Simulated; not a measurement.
# O8Hf4, PBE: a self-consistent calculation at fixed positions

Program: an electronic-structure code (development build), plane waves with its own PAW datasets. The cell is strained, with displaced atoms. It was generated, and needn't be a real material.

## Input

Lengths are in Å, energies in eV and positions fractional. Keys for the starting density, mixing and convergence are left out.

```yaml
crystal:
  lattice:
    - [5.0774, -0.139535, -0.018514]
    - [-0.141381, 5.304606, -0.027512]
    - [-0.870709, -0.004251, 5.61515]
  atoms:
    - { symbol: O, position: [0.428637, 0.774346, 0.473843] }
    - { symbol: O, position: [0.576543, 0.279774, 0.016953] }
    - { symbol: O, position: [0.540495, 0.267159, 0.539501] }
    - { symbol: O, position: [0.516287, 0.748212, 0.013595] }
    - { symbol: Hf, position: [0.305646, 0.033326, 0.223785] }
    - { symbol: Hf, position: [0.711426, 0.538525, 0.30713] }
    - { symbol: Hf, position: [0.749817, 0.98094, 0.823155] }
    - { symbol: Hf, position: [0.324766, 0.424227, 0.717428] }
    - { symbol: O, position: [0.093462, 0.384663, 0.321267] }
    - { symbol: O, position: [0.933, 0.847308, 0.172359] }
    - { symbol: O, position: [0.972653, 0.648436, 0.643318] }
    - { symbol: O, position: [0.123287, 0.191871, 0.867479] }
kpoints:
  mp_grid: { grid: [4, 4, 3], shift: [0.0, 0.0, 0.5] }
magnetization:
  spin_polarized: false
scf:
  occupations: { method: fermi_dirac }
  lower_state_search: "off"
hamiltonian:
  pseudopotentials: { kind: paw }
  xc: pbe
basis:
  ecutwfc: 420
```

## Result

- Free energy: -67441.9309 eV per cell, -5620.1609 eV per atom (its zero depends on the PAW datasets)
- Energy extrapolated to zero smearing: -67441.9309 eV per cell
- Valence electrons: 152
- k-points at the start of the run: 26
- Spin: not polarised

Electrons near each atom are the smooth valence density's integral over a sphere (radii in Å: O 0.95, Hf 1.40). The spheres may overlap, only waves up to 11 Å⁻¹ are summed, and the values aren't ionic charges.

| Atom | Electrons |
|---|---|
| O 1 | 5.72 |
| O 2 | 5.80 |
| O 3 | 5.90 |
| O 4 | 5.76 |
| Hf 5 | 24.07 |
| Hf 6 | 24.13 |
| Hf 7 | 23.89 |
| Hf 8 | 24.79 |
| O 9 | 5.65 |
| O 10 | 5.75 |
| O 11 | 5.65 |
| O 12 | 5.86 |

Long-wave Fourier components of the smooth valence density, as its integral over the cell times exp(-iG·r), in electrons:

| h k l | d, Å | Re | Im |
|---|---|---|---|
| 0 0 1 | 5.612 | 1.84 | -3.19 |
| 0 1 0 | 5.298 | -0.86 | -6.50 |
| 1 0 0 | 5.009 | -24.0 | 1.31 |
| 1 0 -1 | 4.068 | 1.72 | 4.29 |
| 0 1 -1 | 3.873 | 17.2 | -0.67 |
| 0 1 1 | 3.833 | 37.1 | -2.97 |
| 1 -1 0 | 3.744 | 25.3 | -6.55 |
| 1 1 0 | 3.544 | -16.3 | 4.66 |
| 1 0 1 | 3.475 | 1.85 | 6.80 |
| 1 -1 -1 | 3.286 | 57.7 | -0.06 |
| 1 1 -1 | 3.170 | 63.2 | -1.79 |
| 1 -1 1 | 2.967 | -47.3 | 19.5 |
| 1 1 1 | 2.848 | -58.6 | 10.6 |
| 0 0 2 | 2.806 | -43.5 | 9.67 |

This state isn't known to be the ground state.
